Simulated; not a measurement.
# F2Sr2Se2Cu2, r2SCAN50: a self-consistent calculation at fixed positions

Program: an electronic-structure code (development build), plane waves with its own PAW datasets. The cell matches entry 1528748 of the Crystallography Open Database, at 1.030 times its volume per atom.

## Input

Lengths are in Å, energies in eV and positions fractional. Keys for the starting density, mixing and convergence are left out.

```yaml
crystal:
  lattice:
    - [4.102941, 0.0, 0.0]
    - [0.0, 4.102941, 0.0]
    - [0.0, 0.0, 8.92892]
  atoms:
    - { symbol: F, position: [0.25, 0.75, 0.5] }
    - { symbol: F, position: [0.75, 0.25, 0.5] }
    - { symbol: Sr, position: [0.25, 0.25, 0.1601] }
    - { symbol: Sr, position: [0.75, 0.75, 0.8399] }
    - { symbol: Se, position: [0.25, 0.25, 0.6708] }
    - { symbol: Se, position: [0.75, 0.75, 0.3292] }
    - { symbol: Cu, position: [0.25, 0.75, 0.0] }
    - { symbol: Cu, position: [0.75, 0.25, 0.0] }
kpoints:
  mp_grid: { grid: [3, 3, 1], shift: [0, 0, 0] }
magnetization:
  spin_polarized: false
scf:
  occupations: { method: gaussian, width: 0.0433 }
hamiltonian:
  pseudopotentials: { kind: paw }
  xc: r2scan50
basis:
  ecutwfc: 500
```

## Result

The hybrid ran on the mesh above. Its free energy and density were then corrected to a 5×5×2 mesh, by adding the change that an r2SCAN run showed between the two meshes.

- Free energy: -32924.8561 eV per cell, -4115.6070 eV per atom (its zero depends on the PAW datasets)
- Valence electrons: 104
- k-points at the start of the run: 3
- Spin: not polarised

Electrons near each atom are the smooth valence density's integral over a sphere (radii in Å: F 0.96, Sr 1.40, Se 1.40, Cu 1.40). The spheres may overlap, only waves up to 11 Å⁻¹ are summed, and the values aren't ionic charges.

| Atom | Electrons |
|---|---|
| F 1 | 6.70 |
| F 2 | 6.70 |
| Sr 3 | 8.27 |
| Sr 4 | 8.27 |
| Se 5 | 14.60 |
| Se 6 | 14.60 |
| Cu 7 | 18.61 |
| Cu 8 | 18.61 |

Long-wave Fourier components of the smooth valence density, as its integral over the cell times exp(-iG·r), in electrons:

| h k l | d, Å | Re | Im |
|---|---|---|---|
| 0 0 1 | 8.929 | 17.8 | 0.00 |
| 0 0 2 | 4.465 | 25.8 | 0.00 |
| 0 1 1 | 3.728 | 11.9 | 0.00 |
| 0 1 -1 | 3.728 | -11.9 | 0.00 |
| 1 0 1 | 3.728 | 11.9 | 0.00 |
| 1 0 -1 | 3.728 | -11.9 | 0.00 |
| 0 1 2 | 3.021 | -26.3 | 0.00 |
| 0 1 -2 | 3.021 | 26.3 | 0.00 |
| 1 0 2 | 3.021 | -26.3 | 0.00 |
| 1 0 -2 | 3.021 | 26.3 | 0.00 |
| 0 0 3 | 2.976 | 30.7 | 0.00 |
| 1 1 0 | 2.901 | 10.2 | 0.00 |
| 1 -1 0 | 2.901 | -10.2 | 0.00 |
| 1 1 1 | 2.759 | 22.5 | 0.00 |

This state isn't known to be the ground state.
